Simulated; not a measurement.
# WB2, PBE: a self-consistent calculation at fixed positions

Program: an electronic-structure code (development build), plane waves with its own PAW datasets. The cell is a known structure type with other elements put in, at an estimated volume. It was generated, and needn't be a real material.

## Input

Lengths are in Å, energies in eV and positions fractional. Keys for the starting density, mixing and convergence are left out.

```yaml
crystal:
  lattice:
    - [0.0, 2.72673951, 0.0]
    - [2.72673951, 0.0, 0.0]
    - [1.36336975, 1.36336975, -3.34475497]
  atoms:
    - { symbol: W, position: [0.0, 0.0, 0.0], spin: 1, spin_axis: [1.0, 0.0, 0.0] }
    - { symbol: B, position: [0.333, 0.333, 0.334] }
    - { symbol: B, position: [0.667, 0.667, 0.666] }
kpoints:
  mp_grid: { grid: [7, 7, 5], shift: [0.0, 0.0, 0.5] }
magnetization:
  noncollinear: true
  spin_orbit: false
  spin_spiral: { q: [0.371, 0.135, -0.103] }
scf:
  occupations: { method: fermi_dirac }
hamiltonian:
  pseudopotentials: { kind: paw }
  xc: pbe
basis:
  ecutwfc: 420
```

## Result

- Free energy: -10694.0586 eV per cell, -3564.6862 eV per atom (its zero depends on the PAW datasets)
- Energy extrapolated to zero smearing: -10694.0358 eV per cell
- Valence electrons: 20
- k-points at the start of the run: 123
- Spin: spinor wavefunctions, with every site's spin moment under 0.01 μB

Electrons near each atom are the smooth valence density's integral over a sphere (radii in Å: W 1.40, B 1.15). The spheres may overlap, only waves up to 11 Å⁻¹ are summed, and the values aren't ionic charges.

| Atom | Electrons |
|---|---|
| W 1 | 13.61 |
| B 2 | 3.28 |
| B 3 | 3.28 |

Long-wave Fourier components of the smooth valence density, as its integral over the cell times exp(-iG·r), in electrons:

| h k l | d, Å | Re | Im |
|---|---|---|---|
| 0 0 1 | 3.345 | 6.71 | 0.00 |
| 0 1 1 | 2.525 | 4.91 | 0.00 |
| 1 0 1 | 2.525 | 4.91 | 0.00 |
| 0 1 0 | 2.525 | 4.91 | 0.00 |
| 1 0 0 | 2.525 | 4.92 | 0.00 |
| 1 1 1 | 1.928 | 4.46 | 0.00 |
| 1 -1 0 | 1.928 | 4.46 | 0.00 |
| 0 1 2 | 1.726 | 3.19 | 0.00 |
| 1 0 2 | 1.726 | 3.20 | 0.00 |
| 0 1 -1 | 1.726 | 3.20 | 0.00 |
| 1 0 -1 | 1.726 | 3.20 | 0.00 |
| 0 0 2 | 1.672 | 2.32 | 0.00 |
| 1 1 2 | 1.670 | 2.35 | 0.00 |
| 1 1 0 | 1.670 | 2.34 | 0.00 |

This state isn't known to be the ground state.
